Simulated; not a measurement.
# Ag2Cu4N4, PBE: a self-consistent calculation at fixed positions

Program: an electronic-structure code (development build), plane waves with its own PAW datasets. The cell is a known structure type with other elements put in, then strained and with its atoms displaced. It was generated, and needn't be a real material.

## Input

Lengths are in Å, energies in eV and positions fractional. Keys for the starting density, mixing and convergence are left out.

```yaml
crystal:
  lattice:
    - [0.018177, 5.662038, -0.065086]
    - [5.111475, 0.016594, -0.032486]
    - [2.591179, 2.887517, -4.473642]
  atoms:
    - { symbol: Ag, position: [0.358632, 0.090513, 0.787795] }
    - { symbol: Ag, position: [0.654989, 0.882879, 0.225969] }
    - { symbol: Cu, position: [0.496521, 0.494044, 0.021296] }
    - { symbol: Cu, position: [0.998888, 0.486776, 0.001724] }
    - { symbol: "N", position: [0.839513, 0.302119, 0.391181] }
    - { symbol: "N", position: [0.244038, 0.275399, 0.428346] }
    - { symbol: "N", position: [0.172995, 0.69326, 0.595971] }
    - { symbol: "N", position: [0.746019, 0.710444, 0.592357] }
    - { symbol: Cu, position: [0.002843, 0.993722, 0.494096] }
    - { symbol: Cu, position: [0.005568, 0.513194, 0.48175] }
kpoints:
  mp_grid: { grid: [4, 4, 4], shift: [0.0, 0.5, 0.0] }
magnetization:
  spin_polarized: false
scf:
  occupations: { method: fermi_dirac }
  lower_state_search: "off"
hamiltonian:
  pseudopotentials: { kind: paw }
  xc: pbe
basis:
  ecutwfc: 420
```

## Result

- Free energy: -43208.1669 eV per cell, -4320.8167 eV per atom (its zero depends on the PAW datasets)
- Energy extrapolated to zero smearing: -43208.0823 eV per cell
- Valence electrons: 134
- k-points at the start of the run: 32
- Spin: not polarised

Electrons near each atom are the smooth valence density's integral over a sphere (radii in Å: Ag 1.40, Cu 1.40, N 1.02). The spheres may overlap, only waves up to 11 Å⁻¹ are summed, and the values aren't ionic charges.

| Atom | Electrons |
|---|---|
| Ag 1 | 17.88 |
| Ag 2 | 17.90 |
| Cu 3 | 18.98 |
| Cu 4 | 19.35 |
| N 5 | 4.98 |
| N 6 | 5.00 |
| N 7 | 4.91 |
| N 8 | 5.00 |
| Cu 9 | 20.45 |
| Cu 10 | 20.19 |

Long-wave Fourier components of the smooth valence density, as its integral over the cell times exp(-iG·r), in electrons:

| h k l | d, Å | Re | Im |
|---|---|---|---|
| 1 0 1 | 4.817 | -15.3 | -1.54 |
| 1 0 0 | 4.721 | 18.9 | -0.50 |
| 0 1 1 | 4.449 | -14.9 | 0.52 |
| 0 0 1 | 4.424 | -8.04 | -4.94 |
| 0 1 0 | 4.402 | -13.0 | 1.95 |
| 1 1 1 | 3.805 | 2.32 | -3.48 |
| 1 -1 0 | 3.782 | 0.38 | -0.45 |
| 1 1 2 | 2.920 | 25.9 | -4.71 |
| 1 -1 1 | 2.883 | 24.4 | -2.05 |
| 1 -1 -1 | 2.866 | -25.6 | 4.22 |
| 1 1 0 | 2.851 | -25.3 | -0.03 |
| 2 0 1 | 2.830 | -12.3 | 0.98 |
| 1 0 2 | 2.640 | 47.6 | 3.29 |
| 1 0 -1 | 2.592 | -49.3 | 1.56 |

This state isn't known to be the ground state.
